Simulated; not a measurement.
# Bi2Rb3F7, PBE with spin-orbit coupling: a self-consistent calculation at fixed positions

Program: an electronic-structure code (development build), plane waves with its own PAW datasets. The cell is a known structure type with other elements put in, at an estimated volume. It was generated, and needn't be a real material.

## Input

Lengths are in Å, energies in eV and positions fractional. Keys for the starting density, mixing and convergence are left out.

```yaml
crystal:
  lattice:
    - [0.0, 4.377901, 0.0]
    - [4.377901, 0.0, 0.0]
    - [2.18895, 2.18895, -11.432323]
  atoms:
    - { symbol: Bi, position: [0.094, 0.094, 0.812] }
    - { symbol: Bi, position: [0.906, 0.906, 0.188] }
    - { symbol: Rb, position: [0.5, 0.5, 0.0] }
    - { symbol: F, position: [0.0, 0.0, 0.0] }
    - { symbol: F, position: [0.188, 0.188, 0.624] }
    - { symbol: F, position: [0.812, 0.812, 0.376] }
    - { symbol: Rb, position: [0.312, 0.312, 0.376] }
    - { symbol: Rb, position: [0.688, 0.688, 0.624] }
    - { symbol: F, position: [0.594, 0.094, 0.812] }
    - { symbol: F, position: [0.094, 0.594, 0.812] }
    - { symbol: F, position: [0.406, 0.906, 0.188] }
    - { symbol: F, position: [0.906, 0.406, 0.188] }
kpoints:
  mp_grid: { grid: [4, 4, 2], shift: [0.0, 0.0, 0.0] }
magnetization:
  noncollinear: true
  spin_orbit: true
scf:
  occupations: { method: cold, width: 0.2258 }
hamiltonian:
  pseudopotentials: { kind: paw_fr }
  xc: pbe
basis:
  ecutwfc: 420
```

## Result

- Free energy: -40341.5458 eV per cell, -3361.7955 eV per atom (its zero depends on the PAW datasets)
- Energy extrapolated to zero smearing: -40341.5410 eV per cell
- Valence electrons: 106
- k-points at the start of the run: 14
- Spin: spinor wavefunctions, with every site's spin moment under 0.01 μB

Electrons near each atom are the smooth valence density's integral over a sphere (radii in Å: Bi 1.40, Rb 1.40, F 0.96). The spheres may overlap, only waves up to 11 Å⁻¹ are summed, and the values aren't ionic charges.

| Atom | Electrons |
|---|---|
| Bi 1 | 13.14 |
| Bi 2 | 13.14 |
| Rb 3 | 7.48 |
| F 4 | 6.78 |
| F 5 | 6.71 |
| F 6 | 6.71 |
| Rb 7 | 7.46 |
| Rb 8 | 7.46 |
| F 9 | 6.75 |
| F 10 | 6.75 |
| F 11 | 6.75 |
| F 12 | 6.75 |

Long-wave Fourier components of the smooth valence density, as its integral over the cell times exp(-iG·r), in electrons:

| h k l | d, Å | Re | Im |
|---|---|---|---|
| 0 0 1 | 11.432 | 14.8 | 0.00 |
| 0 0 2 | 5.716 | -22.3 | 0.00 |
| 0 1 0 | 4.300 | 18.3 | 0.00 |
| 0 1 1 | 4.300 | 18.3 | 0.00 |
| 1 0 0 | 4.300 | 18.3 | 0.00 |
| 1 0 1 | 4.300 | 18.3 | 0.00 |
| 0 0 3 | 3.811 | -13.0 | 0.00 |
| 0 1 -1 | 3.796 | -4.58 | 0.00 |
| 1 0 -1 | 3.796 | -4.58 | 0.00 |
| 0 1 2 | 3.796 | -4.58 | 0.00 |
| 1 0 2 | 3.796 | -4.58 | 0.00 |
| 0 1 -2 | 3.162 | -12.9 | 0.00 |
| 1 0 -2 | 3.162 | -12.9 | 0.00 |
| 0 1 3 | 3.162 | -12.9 | 0.00 |

This state isn't known to be the ground state.
